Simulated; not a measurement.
# VPd2, r2SCAN: a self-consistent calculation at fixed positions

Program: an electronic-structure code (development build), plane waves with its own PAW datasets. The cell is a slab in vacuum. It was generated, and needn't be a real material.

## Input

Lengths are in Å, energies in eV and positions fractional. Keys for the starting density, mixing and convergence are left out.

```yaml
crystal:
  lattice:
    - [4.811797, 0.0, 0.0]
    - [-1.518716, -3.44898, 0.0]
    - [0.0, 0.0, 18.78368868]
  atoms:
    - { symbol: V, position: [0.132784, 0.080542, 0.49904045] }
    - { symbol: Pd, position: [0.69453, 0.36325, 0.45252028] }
    - { symbol: Pd, position: [0.468823, 0.727416, 0.54747972] }
kpoints:
  mp_grid: { grid: [4, 5, 1], shift: [0.0, 0.5, 0.0] }
magnetization:
  spin_polarized: false
scf:
  occupations: { method: fermi_dirac }
  lower_state_search: "off"
hamiltonian:
  pseudopotentials: { kind: paw }
  xc: r2scan
efield:
  axis: 3
  dipole_correction: true
  amplitude: -0.074
basis:
  ecutwfc: 500
```

## Result

- Free energy: -16884.1025 eV per cell, -5628.0342 eV per atom (its zero depends on the PAW datasets)
- Energy extrapolated to zero smearing: -16883.9896 eV per cell
- Valence electrons: 49
- k-points at the start of the run: 11
- Spin: not polarised

Electrons near each atom are the smooth valence density's integral over a sphere (radii in Å: V 1.40, Pd 1.40). The spheres may overlap, only waves up to 11 Å⁻¹ are summed, and the values aren't ionic charges.

| Atom | Electrons |
|---|---|
| V 1 | 11.74 |
| Pd 2 | 17.13 |
| Pd 3 | 17.17 |

Long-wave Fourier components of the smooth valence density, as the integral over the cell of the density times exp(-iG·r), in electrons:

| h k l | d, Å | Re | Im |
|---|---|---|---|
| 0 0 1 | 18.784 | -46.8 | -0.06 |
| 0 0 2 | 9.392 | 40.6 | 0.13 |
| 0 0 3 | 6.261 | -31.8 | -0.20 |
| 0 0 4 | 4.696 | 21.7 | 0.25 |
| 1 0 0 | 4.404 | -12.4 | 3.25 |
| 1 0 1 | 4.287 | 16.2 | -5.47 |
| 1 0 -1 | 4.287 | 6.70 | -0.06 |
| 1 0 2 | 3.987 | -17.6 | 6.39 |
| 1 0 -2 | 3.987 | 0.06 | -3.64 |
| 0 0 5 | 3.757 | -11.9 | -0.29 |
| 1 0 3 | 3.602 | 16.4 | -5.98 |
| 1 0 -3 | 3.602 | -6.79 | 7.28 |
| 1 -1 0 | 3.480 | 1.44 | -1.28 |
| 0 1 0 | 3.449 | -2.46 | -1.36 |

This state isn't known to be the ground state.
